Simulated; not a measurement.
# Fe4, PBE +U: a self-consistent calculation at fixed positions

Program: an electronic-structure code (development build), plane waves with its own PAW datasets. The cell is a known structure type with other elements put in, at an estimated volume. It was generated, and needn't be a real material.

## Input

Lengths are in Å, energies in eV and positions fractional. Keys for the starting density, mixing and convergence are left out.

```yaml
crystal:
  lattice:
    - [2.316791, 0.0, 4.369081]
    - [1.158392, 2.006402, 0.0]
    - [2.316791, 0.0, -4.369081]
  atoms:
    - { symbol: Fe, position: [0.45833, 0.66667, 0.20833], spin: 4, spin_axis: [1.0, 0.0, 0.0] }
    - { symbol: Fe, position: [0.95833, 0.66667, 0.70833], spin: 4, spin_axis: [-0.5, 0.86602, 0.0] }
    - { symbol: Fe, position: [0.041665, 0.33333, 0.291665], spin: 4, spin_axis: [-0.49999, -0.86603, 0.0] }
    - { symbol: Fe, position: [0.541665, 0.33333, 0.791665], spin: 4, spin_axis: [1.0, 1.0e-05, 0.0] }
kpoints:
  mp_grid: { grid: [5, 9, 5], shift: [0.5, 0.0, 0.5] }
magnetization:
  noncollinear: true
  spin_orbit: false
scf:
  occupations: { method: gaussian, width: 0.0176 }
hamiltonian:
  pseudopotentials: { kind: paw }
  xc: pbe
  hubbard:
    sites: [{ species: Fe, l: d, u_eff: 2.73 }]
    projectors: all-electron-ortho-atomic
basis:
  ecutwfc: 420
```

## Result

- Free energy: -17912.3707 eV per cell, -4478.0927 eV per atom (its zero depends on the PAW datasets)
- Energy extrapolated to zero smearing: -17912.3706 eV per cell
- Valence electrons: 64
- k-points at the start of the run: 225
- Spin: spinor wavefunctions
- Total spin moment of the cell: about (10.2, 0.0, 0.0) μB

Electrons near each atom are the smooth valence density's integral over a sphere (radii in Å: Fe 1.40). The spheres may overlap, only waves up to 11 Å⁻¹ are summed, and the values aren't ionic charges. The spin moments are the program's own, under a smooth weight round each atom that overlaps its neighbours', so an atom can show some of a neighbour's spin and they needn't add up to the total.

| Atom | Electrons | Spin moment (x, y, z), μB |
|---|---|---|
| Fe 1 | 16.50 | 2.58, 0.00, 0.00 |
| Fe 2 | 16.50 | 2.58, 0.00, 0.00 |
| Fe 3 | 16.50 | 2.58, 0.00, 0.00 |
| Fe 4 | 16.50 | 2.58, 0.00, 0.00 |

Eigenvalues of the Hubbard occupation matrices (spin and orbital together):

- Fe 1 3d: 0.23 0.23 0.48 0.50 0.67 0.95 0.95 0.95 0.97 0.97
- Fe 2 3d: 0.23 0.23 0.48 0.50 0.67 0.95 0.95 0.95 0.97 0.97
- Fe 3 3d: 0.23 0.23 0.48 0.50 0.67 0.95 0.95 0.95 0.97 0.97
- Fe 4 3d: 0.23 0.23 0.48 0.50 0.67 0.95 0.95 0.95 0.97 0.97

Long-wave Fourier components of the smooth valence density, as its integral over the cell times exp(-iG·r), in electrons:

| h k l | d, Å | Re | Im |
|---|---|---|---|
| 2 0 -2 | 2.184 | -36.6 | 0.00 |
| 0 1 0 | 2.006 | -16.8 | 0.00 |
| 1 0 1 | 2.006 | -16.8 | 0.00 |
| 1 1 1 | 2.006 | -16.8 | 0.00 |
| 1 1 -1 | 1.823 | 26.3 | 0.00 |
| 1 -1 -1 | 1.823 | -26.3 | 0.00 |
| 0 0 2 | 1.823 | -26.3 | 0.00 |
| 2 0 0 | 1.823 | 26.3 | 0.00 |
| 0 1 2 | 1.823 | 26.3 | 0.00 |
| 2 1 0 | 1.823 | -26.3 | 0.00 |
| 2 1 -2 | 1.478 | 11.6 | 0.00 |
| 2 -1 -2 | 1.478 | 11.6 | 0.00 |
| 1 0 -3 | 1.478 | 11.6 | 0.00 |
| 3 0 -1 | 1.478 | 11.6 | 0.00 |

This state isn't known to be the ground state.
